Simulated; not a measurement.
# Nb4Pt4Si4, PBE: a self-consistent calculation at fixed positions

Program: an electronic-structure code (development build), plane waves with its own PAW datasets. The cell is strained, with displaced atoms. It was generated, and needn't be a real material.

## Input

Lengths are in Å, energies in eV and positions fractional. Keys for the starting density, mixing and convergence are left out.

```yaml
crystal:
  lattice:
    - [6.507516, 0.006398, 0.005034]
    - [0.003809, 3.81157, -0.062158]
    - [0.005776, -0.11979, 7.316104]
  atoms:
    - { symbol: Nb, position: [0.030696, 0.235732, 0.173731] }
    - { symbol: Nb, position: [0.462953, 0.750848, 0.667802] }
    - { symbol: Nb, position: [0.533593, 0.244649, 0.322611] }
    - { symbol: Nb, position: [0.976085, 0.763267, 0.827626] }
    - { symbol: Pt, position: [0.156112, 0.240867, 0.552162] }
    - { symbol: Pt, position: [0.326693, 0.762071, 0.068138] }
    - { symbol: Pt, position: [0.660151, 0.242254, 0.924338] }
    - { symbol: Pt, position: [0.824979, 0.738997, 0.436192] }
    - { symbol: Si, position: [0.762724, 0.242069, 0.635178] }
    - { symbol: Si, position: [0.733867, 0.734583, 0.142222] }
    - { symbol: Si, position: [0.262793, 0.239697, 0.866805] }
    - { symbol: Si, position: [0.228785, 0.726091, 0.373339] }
kpoints:
  mp_grid: { grid: [3, 5, 3], shift: [0.5, 0.5, 0.5] }
magnetization:
  spin_polarized: false
scf:
  occupations: { method: fermi_dirac }
  lower_state_search: "off"
hamiltonian:
  pseudopotentials: { kind: paw }
  xc: pbe
basis:
  ecutwfc: 420
```

## Result

- Free energy: -70853.1933 eV per cell, -5904.4328 eV per atom (its zero depends on the PAW datasets)
- Energy extrapolated to zero smearing: -70853.0803 eV per cell
- Valence electrons: 140
- k-points at the start of the run: 23
- Spin: not polarised

Electrons near each atom are the smooth valence density's integral over a sphere (radii in Å: Nb 1.40, Pt 1.40, Si 1.40). The spheres may overlap, only waves up to 11 Å⁻¹ are summed, and the values aren't ionic charges.

| Atom | Electrons |
|---|---|
| Nb 1 | 11.39 |
| Nb 2 | 11.37 |
| Nb 3 | 11.39 |
| Nb 4 | 11.35 |
| Pt 5 | 17.39 |
| Pt 6 | 17.36 |
| Pt 7 | 17.35 |
| Pt 8 | 17.44 |
| Si 9 | 4.23 |
| Si 10 | 4.10 |
| Si 11 | 4.04 |
| Si 12 | 4.21 |

Long-wave Fourier components of the smooth valence density, as its integral over the cell times exp(-iG·r), in electrons:

| h k l | d, Å | Re | Im |
|---|---|---|---|
| 0 0 1 | 7.313 | -1.38 | -0.80 |
| 1 0 0 | 6.508 | 0.48 | -0.39 |
| 1 0 1 | 4.865 | -10.5 | -1.74 |
| 1 0 -1 | 4.858 | -8.40 | -0.84 |
| 0 1 0 | 3.810 | 3.05 | -0.04 |
| 0 0 2 | 3.657 | 15.2 | 1.72 |
| 0 1 -1 | 3.425 | 5.76 | -0.55 |
| 0 1 1 | 3.335 | -1.60 | 0.70 |
| 1 1 0 | 3.291 | 1.14 | -1.77 |
| 1 -1 0 | 3.285 | -0.59 | -1.30 |
| 2 0 0 | 3.254 | -1.10 | -2.86 |
| 1 0 2 | 3.190 | -26.8 | -2.14 |
| 1 0 -2 | 3.186 | 29.8 | -1.21 |
| 1 1 -1 | 3.032 | 30.9 | 0.71 |

This state isn't known to be the ground state.
